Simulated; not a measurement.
# ScLu, r2SCAN: a self-consistent calculation at fixed positions

Program: an electronic-structure code (development build), plane waves with its own PAW datasets. The system is an isolated atom, molecule or cluster in a periodic box.

## Input

Lengths are in Å, energies in eV and positions fractional. Keys for the starting density, mixing and convergence are left out.

```yaml
crystal:
  lattice:
    - [12.02478, 0.0, 0.0]
    - [0.0, 12.92489, 0.0]
    - [0.0, 0.0, 11.758457]
  atoms:
    - { symbol: Sc, position: [0.602675418, 0.625334137, 0.611843462], spin: 1.0 }
    - { symbol: Lu, position: [0.397324582, 0.374665863, 0.388156538], spin: 1.0 }
kpoints:
  mp_grid: { grid: [1, 1, 1], shift: [0.0, 0.0, 0.0] }
magnetization:
  spin_polarized: true
scf:
  occupations: { method: fermi_dirac, width: 0.0352 }
hamiltonian:
  pseudopotentials: { kind: paw }
  xc: r2scan
basis:
  ecutwfc: 500
```

## Result

- Free energy: -16876.2243 eV per cell, -8438.1122 eV per atom (its zero depends on the PAW datasets)
- Energy extrapolated to zero smearing: -16876.2243 eV per cell
- Valence electrons: 36
- k-points at the start of the run: 1
- Spin: collinear
- Total spin moment of the cell: about 2.0 μB

Electrons near each atom are the smooth valence density's integral over a sphere (radii in Å: Sc 1.40, Lu 1.40). The spheres may overlap, only waves up to 11 Å⁻¹ are summed, and the values aren't ionic charges. The spin moments are the program's own, from other spheres that don't overlap.

| Atom | Electrons | Spin moment, μB |
|---|---|---|
| Sc 1 | 9.27 | 1.14 |
| Lu 2 | 22.68 | 0.72 |

Long-wave Fourier components of the smooth valence density, as its integral over the cell times exp(-iG·r), in electrons:

| h k l | d, Å | Re | Im |
|---|---|---|---|
| 0 1 0 | 12.925 | -24.6 | -9.66 |
| 1 0 0 | 12.025 | -27.7 | -8.18 |
| 0 0 1 | 11.758 | -26.4 | -8.77 |
| 1 1 0 | 8.804 | 4.68 | 13.3 |
| 1 -1 0 | 8.804 | 33.2 | -1.91 |
| 0 1 1 | 8.698 | 2.76 | 13.3 |
| 0 1 -1 | 8.698 | 33.3 | 1.14 |
| 1 0 1 | 8.407 | 7.43 | 13.0 |
| 1 0 -1 | 8.407 | 33.2 | -0.77 |
| 1 1 1 | 7.047 | 17.2 | -11.1 |
| 1 1 -1 | 7.047 | -24.1 | -8.78 |
| 1 -1 1 | 7.047 | -27.4 | -7.04 |
| 1 -1 -1 | 7.047 | -21.5 | 9.88 |
| 0 2 0 | 6.462 | -0.06 | 13.1 |

This state isn't known to be the ground state.
